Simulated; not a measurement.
# Bi2V2O8, r2SCAN: a self-consistent calculation at fixed positions

Program: an electronic-structure code (development build), plane waves with its own PAW datasets. The cell is strained, with displaced atoms. It was generated, and needn't be a real material.

## Input

Lengths are in Å, energies in eV and positions fractional. Keys for the starting density, mixing and convergence are left out.

```yaml
crystal:
  lattice:
    - [-3.9225, 3.783113, 3.48325]
    - [3.842156, -3.801901, 3.414972]
    - [3.727742, 3.607143, -3.50409]
  atoms:
    - { symbol: Bi, position: [0.888883, 0.128154, 0.75946] }
    - { symbol: Bi, position: [0.126043, 0.870286, 0.250477] }
    - { symbol: V, position: [0.62214, 0.371924, 0.242366] }
    - { symbol: V, position: [0.383671, 0.615311, 0.74991] }
    - { symbol: O, position: [0.281427, 0.204229, 0.068846] }
    - { symbol: O, position: [0.211691, 0.642876, 0.930857] }
    - { symbol: O, position: [0.63824, 0.204754, 0.432469] }
    - { symbol: O, position: [0.207266, 0.282165, 0.564261] }
    - { symbol: O, position: [0.719348, 0.797548, 0.935345] }
    - { symbol: O, position: [0.791255, 0.719654, 0.42258] }
    - { symbol: O, position: [0.364308, 0.787205, 0.569433] }
    - { symbol: O, position: [0.802019, 0.376928, 0.071478] }
kpoints:
  mp_grid: { grid: [4, 4, 4], shift: [0.0, 0.0, 0.5] }
magnetization:
  spin_polarized: false
scf:
  occupations: { method: cold, width: 0.0562 }
  lower_state_search: "off"
hamiltonian:
  pseudopotentials: { kind: paw }
  xc: r2scan
basis:
  ecutwfc: 500
```

## Result

- Free energy: -35207.9209 eV per cell, -2933.9934 eV per atom (its zero depends on the PAW datasets)
- Energy extrapolated to zero smearing: -35207.9209 eV per cell
- Valence electrons: 104
- k-points at the start of the run: 32
- Spin: not polarised

Electrons near each atom are the smooth valence density's integral over a sphere (radii in Å: Bi 1.40, V 1.40, O 0.95). The spheres may overlap, only waves up to 11 Å⁻¹ are summed, and the values aren't ionic charges.

| Atom | Electrons |
|---|---|
| Bi 1 | 12.32 |
| Bi 2 | 12.33 |
| V 3 | 13.88 |
| V 4 | 14.23 |
| O 5 | 5.71 |
| O 6 | 5.61 |
| O 7 | 5.62 |
| O 8 | 5.71 |
| O 9 | 5.72 |
| O 10 | 5.65 |
| O 11 | 5.64 |
| O 12 | 5.63 |

Long-wave Fourier components of the smooth valence density, as its integral over the cell times exp(-iG·r), in electrons:

| h k l | d, Å | Re | Im |
|---|---|---|---|
| 1 -1 0 | 5.425 | 1.25 | 0.20 |
| 1 0 -1 | 5.156 | -2.36 | 0.72 |
| 0 0 1 | 5.150 | 1.19 | -0.56 |
| 0 1 -1 | 5.056 | 1.57 | 0.10 |
| 0 1 0 | 5.036 | -3.25 | 0.05 |
| 1 0 0 | 5.024 | -2.31 | -0.56 |
| 1 -1 -1 | 3.780 | 45.0 | -1.97 |
| 1 -1 1 | 3.691 | -44.2 | 1.19 |
| 1 1 -1 | 3.448 | -0.71 | -1.40 |
| 2 -1 -1 | 3.100 | -12.5 | 0.78 |
| 1 -2 0 | 3.055 | 10.4 | 0.14 |
| 2 -1 0 | 3.046 | 10.1 | -0.08 |
| 1 -2 1 | 3.035 | 12.5 | 0.93 |
| 1 0 -2 | 3.001 | 10.4 | -1.30 |

This state isn't known to be the ground state.
